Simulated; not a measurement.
# OBH, BLYP: a self-consistent calculation at fixed positions

Program: an electronic-structure code (development build), plane waves with its own PAW datasets. The system is an isolated atom, molecule or cluster in a periodic box.

## Input

Lengths are in Å, energies in eV and positions fractional. Keys for the starting density, mixing and convergence are left out.

```yaml
crystal:
  lattice:
    - [10.537421, 0.0, 0.0]
    - [0.0, 10.832402, 0.0]
    - [0.0, 0.0, 12.920546]
  atoms:
    - { symbol: O, position: [0.502817474, 0.516356393, 0.405479922] }
    - { symbol: B, position: [0.497182526, 0.506854662, 0.507740276] }
    - { symbol: H, position: [0.497879138, 0.483643607, 0.594520078] }
kpoints:
  mp_grid: { grid: [1, 1, 1], shift: [0.0, 0.0, 0.0] }
magnetization:
  spin_polarized: false
scf:
  occupations: { method: fermi_dirac }
  lower_state_search: "off"
hamiltonian:
  pseudopotentials: { kind: paw }
  xc: blyp
basis:
  ecutwfc: 420
```

## Result

- Free energy: -741.4798 eV per cell, -247.1599 eV per atom (its zero depends on the PAW datasets)
- Energy extrapolated to zero smearing: -741.4798 eV per cell
- Valence electrons: 10
- k-points at the start of the run: 1
- Spin: not polarised

Electrons near each atom are the smooth valence density's integral over a sphere (radii in Å: O 0.95, B 1.15, H 0.66). The spheres may overlap, only waves up to 11 Å⁻¹ are summed, and the values aren't ionic charges.

| Atom | Electrons |
|---|---|
| O 1 | 5.66 |
| B 2 | 3.67 |
| H 3 | 0.79 |

Long-wave Fourier components of the smooth valence density, as its integral over the cell times exp(-iG·r), in electrons:

| h k l | d, Å | Re | Im |
|---|---|---|---|
| 0 0 1 | 12.921 | -8.48 | -2.88 |
| 0 1 0 | 10.832 | -9.58 | 0.65 |
| 1 0 0 | 10.537 | -9.59 | 0.06 |
| 0 1 1 | 8.301 | 8.53 | 2.23 |
| 0 1 -1 | 8.301 | 7.73 | -3.31 |
| 1 0 1 | 8.166 | 8.21 | 2.74 |
| 1 0 -1 | 8.166 | 8.07 | -2.82 |
| 1 1 0 | 7.553 | 9.18 | -0.68 |
| 1 -1 0 | 7.553 | 9.20 | 0.57 |
| 1 1 1 | 6.521 | -8.24 | -2.12 |
| 1 1 -1 | 6.521 | -7.33 | 3.23 |
| 1 -1 1 | 6.521 | -7.49 | -3.16 |
| 1 -1 -1 | 6.521 | -8.12 | 2.21 |
| 0 0 2 | 6.460 | 4.71 | 4.44 |

This state isn't known to be the ground state.
